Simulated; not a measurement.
# CdZnP2Ca, PBE: a self-consistent calculation at fixed positions

Program: an electronic-structure code (development build), plane waves with its own PAW datasets. The cell is a crystal's, with a point defect. It was generated, and needn't be a real material.

## Input

Lengths are in Å, energies in eV and positions fractional. Keys for the starting density, mixing and convergence are left out.

```yaml
crystal:
  lattice:
    - [2.158707, 3.723413, -0.015052]
    - [-2.145778, 3.715948, -0.010801]
    - [-0.007197, -0.02527, 7.258147]
  atoms:
    - { symbol: Cd, position: [0.343186, 0.320461, 0.643379] }
    - { symbol: Zn, position: [0.688192, 0.656884, 0.354907] }
    - { symbol: P, position: [0.331402, 0.328822, 0.262795] }
    - { symbol: P, position: [0.678288, 0.67735, 0.738347] }
    - { symbol: Ca, position: [0.993292, 0.021237, 0.000649] }
kpoints:
  mp_grid: { grid: [5, 5, 3], shift: [0.5, 0.0, 0.0] }
magnetization:
  spin_polarized: false
scf:
  occupations: { method: fermi_dirac }
hamiltonian:
  pseudopotentials: { kind: paw }
  xc: pbe
basis:
  ecutwfc: 420
```

## Result

- Free energy: -14904.5776 eV per cell, -2980.9155 eV per atom (its zero depends on the PAW datasets)
- Energy extrapolated to zero smearing: -14904.5774 eV per cell
- Valence electrons: 52
- k-points at the start of the run: 38
- Spin: not polarised

Electrons near each atom are the smooth valence density's integral over a sphere (radii in Å: Cd 1.40, Zn 1.40, P 1.39, Ca 1.40). The spheres may overlap, only waves up to 11 Å⁻¹ are summed, and the values aren't ionic charges.

| Atom | Electrons |
|---|---|
| Cd 1 | 18.82 |
| Zn 2 | 11.09 |
| P 3 | 4.45 |
| P 4 | 4.50 |
| Ca 5 | 8.34 |

Long-wave Fourier components of the smooth valence density, as its integral over the cell times exp(-iG·r), in electrons:

| h k l | d, Å | Re | Im |
|---|---|---|---|
| 0 0 1 | 7.258 | -10.2 | 5.67 |
| 1 0 0 | 3.731 | -7.90 | -3.70 |
| 0 1 0 | 3.720 | -7.65 | -6.78 |
| 1 1 0 | 3.720 | -9.68 | 4.86 |
| 0 0 2 | 3.629 | -4.41 | -5.71 |
| 1 0 -1 | 3.325 | 1.24 | 6.13 |
| 1 1 -1 | 3.320 | 25.6 | -1.64 |
| 0 1 -1 | 3.313 | 0.86 | 3.61 |
| 1 0 1 | 3.312 | 25.0 | -0.80 |
| 0 1 1 | 3.308 | 24.9 | 1.81 |
| 1 1 1 | 3.301 | 1.96 | -5.74 |
| 1 0 -2 | 2.608 | 24.8 | -2.95 |
| 1 1 -2 | 2.607 | -7.16 | -3.12 |
| 0 1 -2 | 2.600 | 24.8 | -0.64 |

This state isn't known to be the ground state.
